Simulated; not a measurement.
# Be2O2, BLYP: a self-consistent calculation at fixed positions

Program: an electronic-structure code (development build), plane waves with its own PAW datasets. The cell matches entry 9015790 of the Crystallography Open Database, at 0.973 times its volume per atom.

## Input

Lengths are in Å, energies in eV and positions fractional. Keys for the starting density, mixing and convergence are left out.

```yaml
crystal:
  lattice:
    - [2.67517885, 0.0, 0.0]
    - [-1.33758942, 2.31677106, 0.0]
    - [0.0, 0.0, 4.34446588]
  atoms:
    - { symbol: Be, position: [0.33333, 0.66667, 0.0] }
    - { symbol: Be, position: [0.66666, 0.33333, 0.5] }
    - { symbol: O, position: [0.33333, 0.66667, 0.3773] }
    - { symbol: O, position: [0.66666, 0.33333, 0.8773] }
kpoints:
  mp_grid: { grid: [8, 8, 4], shift: [0.0, 0.0, 0.5] }
magnetization:
  spin_polarized: false
scf:
  occupations: { method: fermi_dirac }
  lower_state_search: "off"
hamiltonian:
  pseudopotentials: { kind: paw }
  xc: blyp
basis:
  ecutwfc: 420
```

## Result

- Free energy: -1331.3172 eV per cell, -332.8293 eV per atom (its zero depends on the PAW datasets)
- Energy extrapolated to zero smearing: -1331.3172 eV per cell
- Valence electrons: 16
- k-points at the start of the run: 20
- Spin: not polarised

Electrons near each atom are the smooth valence density's integral over a sphere (radii in Å: Be 1.31, O 0.95). The spheres may overlap, only waves up to 11 Å⁻¹ are summed, and the values aren't ionic charges.

| Atom | Electrons |
|---|---|
| Be 1 | 4.61 |
| Be 2 | 4.61 |
| O 3 | 5.98 |
| O 4 | 5.98 |

Long-wave Fourier components of the smooth valence density, as its integral over the cell times exp(-iG·r), in electrons:

| h k l | d, Å | Re | Im |
|---|---|---|---|
| 1 -1 0 | 2.317 | -3.99 | 0.00 |
| 1 0 0 | 2.317 | -3.99 | 0.00 |
| 0 1 0 | 2.317 | -3.99 | 0.00 |
| 0 0 2 | 2.172 | 0.58 | 6.97 |
| 1 -1 1 | 2.044 | 3.89 | -3.76 |
| 1 -1 -1 | 2.044 | -3.89 | -3.76 |
| 1 0 1 | 2.044 | -3.89 | 3.76 |
| 1 0 -1 | 2.044 | 3.89 | 3.76 |
| 0 1 1 | 2.044 | 3.89 | -3.76 |
| 0 1 -1 | 2.044 | -3.89 | -3.76 |
| 1 0 2 | 1.585 | -0.07 | -2.06 |
| 1 0 -2 | 1.585 | -0.07 | 2.06 |
| 1 -1 2 | 1.585 | -0.07 | -2.06 |
| 1 -1 -2 | 1.585 | -0.07 | 2.06 |

This state isn't known to be the ground state.
